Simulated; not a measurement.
# CeSi2Cr2C, HSE06: a self-consistent calculation at fixed positions

Program: an electronic-structure code (development build), plane waves with its own PAW datasets. The cell is strained, with displaced atoms. It was generated, and needn't be a real material.

## Input

Lengths are in Å, energies in eV and positions fractional. Keys for the starting density, mixing and convergence are left out.

```yaml
crystal:
  lattice:
    - [4.058181, 0.022859, 0.100181]
    - [0.022859, 4.039349, 0.000354]
    - [0.131952, 0.000466, 5.310747]
  atoms:
    - { symbol: Ce, position: [0.961193, 0.988867, 0.987952] }
    - { symbol: Si, position: [0.477093, 0.498363, 0.189522] }
    - { symbol: Si, position: [0.534037, 0.527307, 0.769462] }
    - { symbol: Cr, position: [0.908282, 0.492712, 0.541217] }
    - { symbol: Cr, position: [0.486071, 0.976693, 0.465918] }
    - { symbol: C, position: [0.99088, 0.050799, 0.451816] }
kpoints:
  mp_grid: { grid: [3, 3, 2], shift: [0, 0, 0] }
magnetization:
  spin_polarized: false
scf:
  occupations: { method: fermi_dirac }
hamiltonian:
  pseudopotentials: { kind: paw }
  xc: hse06
basis:
  ecutwfc: 420
```

## Result

The hybrid ran on the mesh above. Its free energy and density were then corrected to a 5×5×4 mesh, by adding the change that a PBE run showed between the two meshes.

- Free energy: -14852.9774 eV per cell, -2475.4962 eV per atom (its zero depends on the PAW datasets)
- Valence electrons: 52
- k-points at the start of the run: 10
- Spin: not polarised

Electrons near each atom are the smooth valence density's integral over a sphere (radii in Å: Ce 1.40, Si 1.40, Cr 1.40, C 1.06). The spheres may overlap, only waves up to 11 Å⁻¹ are summed, and the values aren't ionic charges.

| Atom | Electrons |
|---|---|
| Ce 1 | 9.35 |
| Si 2 | 3.66 |
| Si 3 | 4.46 |
| Cr 4 | 14.25 |
| Cr 5 | 13.85 |
| C 6 | 3.87 |

Long-wave Fourier components of the smooth valence density, as its integral over the cell times exp(-iG·r), in electrons:

| h k l | d, Å | Re | Im |
|---|---|---|---|
| 0 0 1 | 5.306 | -17.0 | 0.36 |
| 1 0 0 | 4.054 | 3.85 | 7.14 |
| 0 1 0 | 4.039 | 5.43 | 1.00 |
| 1 0 1 | 3.301 | 1.37 | 0.48 |
| 0 1 -1 | 3.214 | 2.12 | 5.29 |
| 0 1 1 | 3.213 | 2.00 | -4.92 |
| 1 0 -1 | 3.147 | 5.39 | -7.02 |
| 1 1 0 | 2.878 | -8.35 | -7.17 |
| 1 -1 0 | 2.845 | -8.94 | -2.49 |
| 0 0 2 | 2.653 | 19.0 | 0.53 |
| 1 1 1 | 2.567 | 17.0 | 7.84 |
| 1 -1 1 | 2.545 | 18.2 | 3.15 |
| 1 1 -1 | 2.493 | 14.5 | 8.22 |
| 1 -1 -1 | 2.472 | 14.5 | 3.66 |

This state isn't known to be the ground state.
